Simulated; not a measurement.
# Br8Tl2, a composed functional: a self-consistent calculation at fixed positions

Program: an electronic-structure code (development build), plane waves with its own PAW datasets. The cell is a slab in vacuum. It was generated, and needn't be a real material.

## Input

Lengths are in Å, energies in eV and positions fractional. Keys for the starting density, mixing and convergence are left out.

```yaml
crystal:
  lattice:
    - [7.406279, 0.0, 0.0]
    - [-1.540035, -6.821072, 0.0]
    - [0.0, 0.0, 21.65231763]
  atoms:
    - { symbol: Br, position: [0.946898, 0.229873, 0.58156447] }
    - { symbol: Br, position: [0.417243, 0.124436, 0.5722836] }
    - { symbol: Br, position: [0.320357, 0.611787, 0.58159487] }
    - { symbol: Br, position: [0.613882, 0.911066, 0.46695524] }
    - { symbol: Br, position: [0.539796, 0.368879, 0.40963885] }
    - { symbol: Br, position: [0.856098, 0.682767, 0.53548469] }
    - { symbol: Br, position: [0.167224, 0.978015, 0.41726421] }
    - { symbol: Br, position: [0.06175, 0.443836, 0.4383761] }
    - { symbol: Tl, position: [0.666918, 0.88831, 0.60743233] }
    - { symbol: Tl, position: [0.791491, 0.68536, 0.39256768] }
kpoints:
  mp_grid: { grid: [3, 3, 1], shift: [0.5, 0.0, 0.0] }
magnetization:
  spin_polarized: false
scf:
  occupations: { method: fermi_dirac, width: 0.1277 }
  lower_state_search: "off"
hamiltonian:
  pseudopotentials: { kind: paw }
  xc: { exchange: { slater: 0.28, rpbe: 0.72 }, correlation: pbe }
efield:
  axis: 3
  dipole_correction: true
  amplitude: -0.157
basis:
  ecutwfc: 420
```

## Result

- Free energy: -44701.3703 eV per cell, -4470.1370 eV per atom (its zero depends on the PAW datasets)
- Energy extrapolated to zero smearing: -44701.0762 eV per cell
- Valence electrons: 82
- k-points at the start of the run: 5
- Spin: not polarised

Electrons near each atom are the smooth valence density's integral over a sphere (radii in Å: Br 1.40, Tl 1.40). The spheres may overlap, only waves up to 11 Å⁻¹ are summed, and the values aren't ionic charges.

| Atom | Electrons |
|---|---|
| Br 1 | 5.87 |
| Br 2 | 5.86 |
| Br 3 | 5.85 |
| Br 4 | 5.91 |
| Br 5 | 5.94 |
| Br 6 | 5.92 |
| Br 7 | 5.81 |
| Br 8 | 5.82 |
| Tl 9 | 11.13 |
| Tl 10 | 11.13 |

Long-wave Fourier components of the smooth valence density, as its integral over the cell times exp(-iG·r), in electrons:

| h k l | d, Å | Re | Im |
|---|---|---|---|
| 0 0 1 | 21.652 | -69.8 | 0.22 |
| 0 0 2 | 10.826 | 38.9 | -0.46 |
| 1 0 0 | 7.224 | -2.91 | 16.7 |
| 0 0 3 | 7.217 | -2.99 | 0.67 |
| 1 0 1 | 6.853 | 2.86 | -17.9 |
| 1 0 -1 | 6.853 | 1.24 | -8.58 |
| 0 1 0 | 6.821 | 3.36 | 13.9 |
| 0 1 1 | 6.506 | -1.29 | -3.64 |
| 0 1 -1 | 6.506 | -4.17 | -18.9 |
| 1 0 2 | 6.009 | -1.13 | 12.2 |
| 1 0 -2 | 6.009 | 1.18 | -2.13 |
| 0 1 2 | 5.771 | -0.97 | -6.54 |
| 0 1 -2 | 5.771 | 3.34 | 16.3 |
| 1 -1 0 | 5.615 | 7.53 | 3.34 |

This state isn't known to be the ground state.
